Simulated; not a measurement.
# CrN2Cl2, a composed functional: a self-consistent calculation at fixed positions

Program: an electronic-structure code (development build), plane waves with its own PAW datasets. The cell is a known structure type with other elements put in, at an estimated volume. It was generated, and needn't be a real material.

## Input

Lengths are in Å, energies in eV and positions fractional. Keys for the starting density, mixing and convergence are left out.

```yaml
crystal:
  lattice:
    - [3.901368, 3.954205, 0.0]
    - [3.901368, -3.954205, 0.0]
    - [0.0, 0.0, -3.777606]
  atoms:
    - { symbol: Cr, position: [0.0, 0.0, 0.0] }
    - { symbol: "N", position: [0.25, 0.75, 0.0] }
    - { symbol: "N", position: [0.75, 0.25, 0.0] }
    - { symbol: Cl, position: [0.226, 0.226, 0.5] }
    - { symbol: Cl, position: [0.774, 0.774, 0.5] }
kpoints:
  mp_grid: { grid: [2, 2, 3], shift: [0, 0, 0] }
magnetization:
  spin_polarized: false
scf:
  occupations: { method: fermi_dirac }
hamiltonian:
  pseudopotentials: { kind: paw }
  xc:
    exchange: pbe
    correlation: pbe
    exx: [{ coeff: 0.238, omega: 0.813 }, { coeff: 0.037 }]
basis:
  ecutwfc: 420
```

## Result

The hybrid ran on the mesh above. Its free energy and density were then corrected to a 3×3×5 mesh, by adding the change that a PBE run showed between the two meshes.

- Free energy: -6295.2162 eV per cell, -1259.0432 eV per atom (its zero depends on the PAW datasets)
- Valence electrons: 38
- k-points at the start of the run: 6
- Spin: not polarised

Electrons near each atom are the smooth valence density's integral over a sphere (radii in Å: Cr 1.40, N 1.02, Cl 1.28). The spheres may overlap, only waves up to 11 Å⁻¹ are summed, and the values aren't ionic charges.

| Atom | Electrons |
|---|---|
| Cr 1 | 13.27 |
| N 2 | 4.23 |
| N 3 | 4.23 |
| Cl 4 | 6.06 |
| Cl 5 | 6.06 |

Long-wave Fourier components of the smooth valence density, as its integral over the cell times exp(-iG·r), in electrons:

| h k l | d, Å | Re | Im |
|---|---|---|---|
| 0 1 0 | 5.554 | 13.7 | 0.00 |
| 1 0 0 | 5.554 | 13.7 | 0.00 |
| 1 -1 0 | 3.954 | 12.2 | 0.00 |
| 1 1 0 | 3.901 | 9.56 | 0.00 |
| 0 0 1 | 3.778 | 8.97 | 0.00 |
| 0 1 1 | 3.124 | 8.30 | 0.00 |
| 0 1 -1 | 3.124 | 8.30 | 0.00 |
| 1 0 1 | 3.124 | 8.30 | 0.00 |
| 1 0 -1 | 3.124 | 8.30 | 0.00 |
| 0 2 0 | 2.777 | -2.92 | 0.00 |
| 2 0 0 | 2.777 | -2.92 | 0.00 |
| 1 -1 1 | 2.732 | -3.03 | 0.00 |
| 1 -1 -1 | 2.732 | -3.03 | 0.00 |
| 1 1 1 | 2.714 | 20.3 | 0.00 |

This state isn't known to be the ground state.
